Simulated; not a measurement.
# SrBa, r2SCAN with spin-orbit coupling: a self-consistent calculation at fixed positions

Program: an electronic-structure code (development build), plane waves with its own PAW datasets. The cell is a known structure type with other elements put in, at an estimated volume. It was generated, and needn't be a real material.

## Input

Lengths are in Å, energies in eV and positions fractional. Keys for the starting density, mixing and convergence are left out.

```yaml
crystal:
  lattice:
    - [0.0, 3.357339, 3.357339]
    - [3.357339, 0.0, 3.357339]
    - [3.357339, 3.357339, 0.0]
  atoms:
    - { symbol: Sr, position: [0.0, 0.0, 0.0] }
    - { symbol: Ba, position: [0.5, 0.5, 0.5] }
kpoints:
  mp_grid: { grid: [5, 5, 5], shift: [0.0, 0.0, 0.0] }
magnetization:
  noncollinear: true
  spin_orbit: true
scf:
  occupations: { method: fermi_dirac, width: 0.0735 }
hamiltonian:
  pseudopotentials: { kind: paw_fr }
  xc: r2scan
basis:
  ecutwfc: 500
```

## Result

- Free energy: -9500.3985 eV per cell, -4750.1992 eV per atom (its zero depends on the PAW datasets)
- Energy extrapolated to zero smearing: -9500.3875 eV per cell
- Valence electrons: 20
- k-points at the start of the run: 10
- Spin: spinor wavefunctions, with every site's spin moment under 0.01 μB

Electrons near each atom are the smooth valence density's integral over a sphere (radii in Å: Sr 1.40, Ba 1.40). The spheres may overlap, only waves up to 11 Å⁻¹ are summed, and the values aren't ionic charges.

| Atom | Electrons |
|---|---|
| Sr 1 | 8.14 |
| Ba 2 | 7.47 |

Long-wave Fourier components of the smooth valence density, as its integral over the cell times exp(-iG·r), in electrons:

| h k l | d, Å | Re | Im |
|---|---|---|---|
| 0 0 1 | 3.877 | 0.94 | 0.00 |
| 0 1 0 | 3.877 | 0.94 | 0.00 |
| 1 0 0 | 3.877 | 0.94 | 0.00 |
| 1 1 1 | 3.877 | 0.94 | 0.00 |
| 0 1 1 | 3.357 | 8.98 | 0.00 |
| 1 0 1 | 3.357 | 8.98 | 0.00 |
| 1 1 0 | 3.357 | 8.98 | 0.00 |
| 0 1 -1 | 2.374 | 5.37 | 0.00 |
| 1 0 -1 | 2.374 | 5.37 | 0.00 |
| 1 1 2 | 2.374 | 5.37 | 0.00 |
| 1 2 1 | 2.374 | 5.37 | 0.00 |
| 1 -1 0 | 2.374 | 5.37 | 0.00 |
| 2 1 1 | 2.374 | 5.37 | 0.00 |
| 0 1 2 | 2.025 | 1.38 | 0.00 |

This state isn't known to be the ground state.
